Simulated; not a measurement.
# SbSe3SNa3, r2SCAN: a self-consistent calculation at fixed positions

Program: an electronic-structure code (development build), plane waves with its own PAW datasets. The cell is a crystal's, with a point defect. It was generated, and needn't be a real material.

## Input

Lengths are in Å, energies in eV and positions fractional. Keys for the starting density, mixing and convergence are left out.

```yaml
crystal:
  lattice:
    - [-3.651364, 3.638235, 3.89962]
    - [3.443212, -3.696256, 3.749489]
    - [3.80286, 3.847752, -3.957641]
  atoms:
    - { symbol: Sb, position: [0.002702, 0.99506, 0.009474] }
    - { symbol: Se, position: [0.375208, 0.378176, 0.380541] }
    - { symbol: Se, position: [0.600524, 0.995195, 0.977473] }
    - { symbol: Se, position: [0.98812, 0.993963, 0.614129] }
    - { symbol: S, position: [0.995084, 0.629228, 0.998847] }
    - { symbol: Na, position: [0.014225, 0.50655, 0.50607] }
    - { symbol: Na, position: [0.483419, 0.979686, 0.487532] }
    - { symbol: Na, position: [0.472317, 0.484608, 0.992459] }
kpoints:
  mp_grid: { grid: [4, 4, 4], shift: [0.5, 0.0, 0.5] }
magnetization:
  spin_polarized: false
scf:
  occupations: { method: methfessel_paxton, width: 0.0338 }
  lower_state_search: "off"
hamiltonian:
  pseudopotentials: { kind: paw }
  xc: r2scan
total_charge: 1
basis:
  ecutwfc: 500
```

## Result

- Free energy: -28316.4070 eV per cell, -3539.5509 eV per atom (its zero depends on the PAW datasets)
- Energy extrapolated to zero smearing: -28316.4068 eV per cell
- Valence electrons: 95
- k-points at the start of the run: 32
- Spin: not polarised

Electrons near each atom are the smooth valence density's integral over a sphere (radii in Å: Sb 1.40, Se 1.40, S 1.32, Na 1.40). The spheres may overlap, only waves up to 11 Å⁻¹ are summed, and the values aren't ionic charges.

| Atom | Electrons |
|---|---|
| Sb 1 | 13.22 |
| Se 2 | 14.99 |
| Se 3 | 14.89 |
| Se 4 | 14.87 |
| S 5 | 5.27 |
| Na 6 | 8.18 |
| Na 7 | 8.18 |
| Na 8 | 8.15 |

Long-wave Fourier components of the smooth valence density, as its integral over the cell times exp(-iG·r), in electrons:

| h k l | d, Å | Re | Im |
|---|---|---|---|
| 1 0 -1 | 5.404 | 3.21 | 0.52 |
| 0 1 -1 | 5.382 | 18.7 | -7.23 |
| 1 0 0 | 5.309 | 1.82 | -3.52 |
| 0 0 1 | 5.309 | 1.99 | 1.00 |
| 0 1 0 | 5.113 | 18.6 | -4.38 |
| 1 -1 0 | 5.098 | 17.8 | 6.41 |
| 1 1 -1 | 3.820 | 2.93 | -4.31 |
| 1 -1 1 | 3.740 | 0.16 | 2.22 |
| 1 -1 -1 | 3.617 | 2.78 | 5.52 |
| 1 1 -2 | 3.177 | 4.57 | 25.0 |
| 0 1 -2 | 3.135 | 3.92 | 19.0 |
| 2 0 -1 | 3.102 | -8.12 | -25.3 |
| 1 0 -2 | 3.101 | -9.48 | 28.0 |
| 1 0 1 | 3.047 | -13.2 | 22.9 |

This state isn't known to be the ground state.
